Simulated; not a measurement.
# Ge2Hf2O8, a composed functional: a self-consistent calculation at fixed positions

Program: an electronic-structure code (development build), plane waves with its own PAW datasets. The cell matches entry 1001684 of the Crystallography Open Database, at 0.993 times its volume per atom.

## Input

Lengths are in Å, energies in eV and positions fractional. Keys for the starting density, mixing and convergence are left out.

```yaml
crystal:
  lattice:
    - [0.0, 4.850616, 0.0]
    - [4.850616, 0.0, 0.0]
    - [2.425308, 2.425308, -5.236211]
  atoms:
    - { symbol: Ge, position: [0.0, 0.0, 0.0] }
    - { symbol: Ge, position: [0.75, 0.25, 0.5] }
    - { symbol: Hf, position: [0.5, 0.5, 0.0] }
    - { symbol: Hf, position: [0.25, 0.75, 0.5] }
    - { symbol: O, position: [0.257, 0.3509, 0.8338] }
    - { symbol: O, position: [0.1009, 0.1592, 0.3338] }
    - { symbol: O, position: [0.9092, 0.8153, 0.8338] }
    - { symbol: O, position: [0.5653, 0.507, 0.3338] }
    - { symbol: O, position: [0.493, 0.8991, 0.6662] }
    - { symbol: O, position: [0.6491, 0.0908, 0.1662] }
    - { symbol: O, position: [0.8408, 0.4347, 0.6662] }
    - { symbol: O, position: [0.1847, 0.743, 0.1662] }
kpoints:
  mp_grid: { grid: [4, 4, 4], shift: [0.0, 0.0, 0.0] }
magnetization:
  spin_polarized: false
scf:
  occupations: { method: methfessel_paxton, width: 0.0236 }
  lower_state_search: "off"
hamiltonian:
  pseudopotentials: { kind: paw }
  xc: { exchange: r2scan, correlation: pbesol }
basis:
  ecutwfc: 500
```

## Result

- Free energy: -44680.3202 eV per cell, -3723.3600 eV per atom (its zero depends on the PAW datasets)
- Energy extrapolated to zero smearing: -44680.3202 eV per cell
- Valence electrons: 128
- k-points at the start of the run: 14
- Spin: not polarised

Electrons near each atom are the smooth valence density's integral over a sphere (radii in Å: Ge 1.40, Hf 1.40, O 0.95). The spheres may overlap, only waves up to 11 Å⁻¹ are summed, and the values aren't ionic charges.

| Atom | Electrons |
|---|---|
| Ge 1 | 14.73 |
| Ge 2 | 14.73 |
| Hf 3 | 24.12 |
| Hf 4 | 24.12 |
| O 5 | 5.89 |
| O 6 | 5.89 |
| O 7 | 5.89 |
| O 8 | 5.89 |
| O 9 | 5.89 |
| O 10 | 5.89 |
| O 11 | 5.89 |
| O 12 | 5.89 |

Long-wave Fourier components of the smooth valence density, as its integral over the cell times exp(-iG·r), in electrons:

| h k l | d, Å | Re | Im |
|---|---|---|---|
| 0 1 0 | 4.401 | -9.49 | 9.49 |
| 0 1 1 | 4.401 | -9.49 | -9.49 |
| 1 0 0 | 4.401 | -9.49 | -9.49 |
| 1 0 1 | 4.401 | -9.49 | 9.49 |
| 1 1 0 | 2.869 | 51.1 | 0.00 |
| 1 1 2 | 2.869 | 51.1 | 0.00 |
| 1 -1 1 | 2.869 | 51.1 | 0.00 |
| 1 -1 -1 | 2.869 | 51.1 | 0.00 |
| 0 1 2 | 2.833 | -2.47 | 2.47 |
| 0 1 -1 | 2.833 | -2.47 | -2.47 |
| 1 0 2 | 2.833 | -2.47 | -2.47 |
| 1 0 -1 | 2.833 | -2.47 | 2.47 |
| 0 0 2 | 2.618 | 32.8 | 0.00 |
| 0 2 1 | 2.425 | 22.3 | 0.00 |

This state isn't known to be the ground state.
